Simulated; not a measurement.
# OH2, HSE06: a self-consistent calculation at fixed positions

Program: an electronic-structure code (development build), plane waves with its own PAW datasets. The system is an isolated atom, molecule or cluster in a periodic box.

## Input

Lengths are in Å, energies in eV and positions fractional. Keys for the starting density, mixing and convergence are left out.

```yaml
crystal:
  lattice:
    - [10.722484, 0.0, 0.0]
    - [0.0, 9.839599, 0.0]
    - [0.0, 0.0, 9.838649]
  atoms:
    - { symbol: O, position: [0.495192636, 0.528531224, 0.512457366] }
    - { symbol: H, position: [0.567351811, 0.472581493, 0.52848572] }
    - { symbol: H, position: [0.432648189, 0.471468776, 0.47151428] }
kpoints:
  mp_grid: { grid: [1, 1, 1], shift: [0, 0, 0] }
magnetization:
  spin_polarized: false
scf:
  occupations: { method: fermi_dirac }
hamiltonian:
  pseudopotentials: { kind: paw }
  xc: hse06
basis:
  ecutwfc: 420
```

## Result

- Free energy: -599.0879 eV per cell, -199.6960 eV per atom (its zero depends on the PAW datasets)
- Valence electrons: 8
- k-points at the start of the run: 1
- Spin: not polarised

Electrons near each atom are the smooth valence density's integral over a sphere (radii in Å: O 0.95, H 0.66). The spheres may overlap, only waves up to 11 Å⁻¹ are summed, and the values aren't ionic charges.

| Atom | Electrons |
|---|---|
| O 1 | 5.99 |
| H 2 | 1.07 |
| H 3 | 1.06 |

Long-wave Fourier components of the smooth valence density, as its integral over the cell times exp(-iG·r), in electrons:

| h k l | d, Å | Re | Im |
|---|---|---|---|
| 1 0 0 | 10.723 | -7.66 | -0.20 |
| 0 1 0 | 9.840 | -7.58 | 0.92 |
| 0 0 1 | 9.839 | -7.65 | 0.50 |
| 1 1 0 | 7.250 | 7.29 | -0.72 |
| 1 -1 0 | 7.250 | 7.24 | 1.09 |
| 1 0 1 | 7.249 | 7.29 | -0.30 |
| 1 0 -1 | 7.249 | 7.37 | 0.67 |
| 0 1 1 | 6.957 | 7.18 | -1.36 |
| 0 1 -1 | 6.957 | 7.34 | -0.41 |
| 1 1 1 | 5.836 | -6.87 | 1.17 |
| 1 1 -1 | 5.836 | -7.11 | 0.22 |
| 1 -1 1 | 5.836 | -6.96 | -0.60 |
| 1 -1 -1 | 5.836 | -6.90 | -1.49 |
| 2 0 0 | 5.361 | 6.74 | 0.36 |

This state isn't known to be the ground state.
